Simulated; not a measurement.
# CuMgSb, PBEsol: a self-consistent calculation at fixed positions

Program: an electronic-structure code (development build), plane waves with its own PAW datasets. The cell is a known structure type with other elements put in, at an estimated volume. It was generated, and needn't be a real material.

## Input

Lengths are in Å, energies in eV and positions fractional. Keys for the starting density, mixing and convergence are left out.

```yaml
crystal:
  lattice:
    - [0.0, 3.214067, 3.214067]
    - [3.214067, 0.0, 3.214067]
    - [3.214067, 3.214067, 0.0]
  atoms:
    - { symbol: Cu, position: [0.25, 0.25, 0.25] }
    - { symbol: Mg, position: [0.5, 0.5, 0.5] }
    - { symbol: Sb, position: [0.0, 0.0, 0.0] }
kpoints:
  mp_grid: { grid: [5, 5, 5], shift: [0.0, 0.0, 0.0] }
magnetization:
  spin_polarized: false
scf:
  occupations: { method: fermi_dirac }
  lower_state_search: "off"
hamiltonian:
  pseudopotentials: { kind: paw }
  xc: pbesol
basis:
  ecutwfc: 420
```

## Result

- Free energy: -14909.5206 eV per cell, -4969.8402 eV per atom (its zero depends on the PAW datasets)
- Energy extrapolated to zero smearing: -14909.5087 eV per cell
- Valence electrons: 44
- k-points at the start of the run: 10
- Spin: not polarised

Electrons near each atom are the smooth valence density's integral over a sphere (radii in Å: Cu 1.40, Mg 1.40, Sb 1.40). The spheres may overlap, only waves up to 11 Å⁻¹ are summed, and the values aren't ionic charges.

| Atom | Electrons |
|---|---|
| Cu 1 | 18.45 |
| Mg 2 | 8.81 |
| Sb 3 | 13.12 |

Long-wave Fourier components of the smooth valence density, as its integral over the cell times exp(-iG·r), in electrons:

| h k l | d, Å | Re | Im |
|---|---|---|---|
| 0 0 1 | 3.711 | 2.71 | -15.8 |
| 0 1 0 | 3.711 | 2.71 | -15.8 |
| 1 0 0 | 3.711 | 2.71 | -15.8 |
| 1 1 1 | 3.711 | 2.71 | 15.8 |
| 0 1 1 | 3.214 | 1.62 | 0.00 |
| 1 0 1 | 3.214 | 1.62 | 0.00 |
| 1 1 0 | 3.214 | 1.62 | 0.00 |
| 0 1 -1 | 2.273 | 25.3 | 0.00 |
| 1 0 -1 | 2.273 | 25.3 | 0.00 |
| 1 1 2 | 2.273 | 25.3 | 0.00 |
| 1 2 1 | 2.273 | 25.3 | 0.00 |
| 1 -1 0 | 2.273 | 25.3 | 0.00 |
| 2 1 1 | 2.273 | 25.3 | 0.00 |
| 0 1 2 | 1.938 | -0.05 | 11.0 |

This state isn't known to be the ground state.
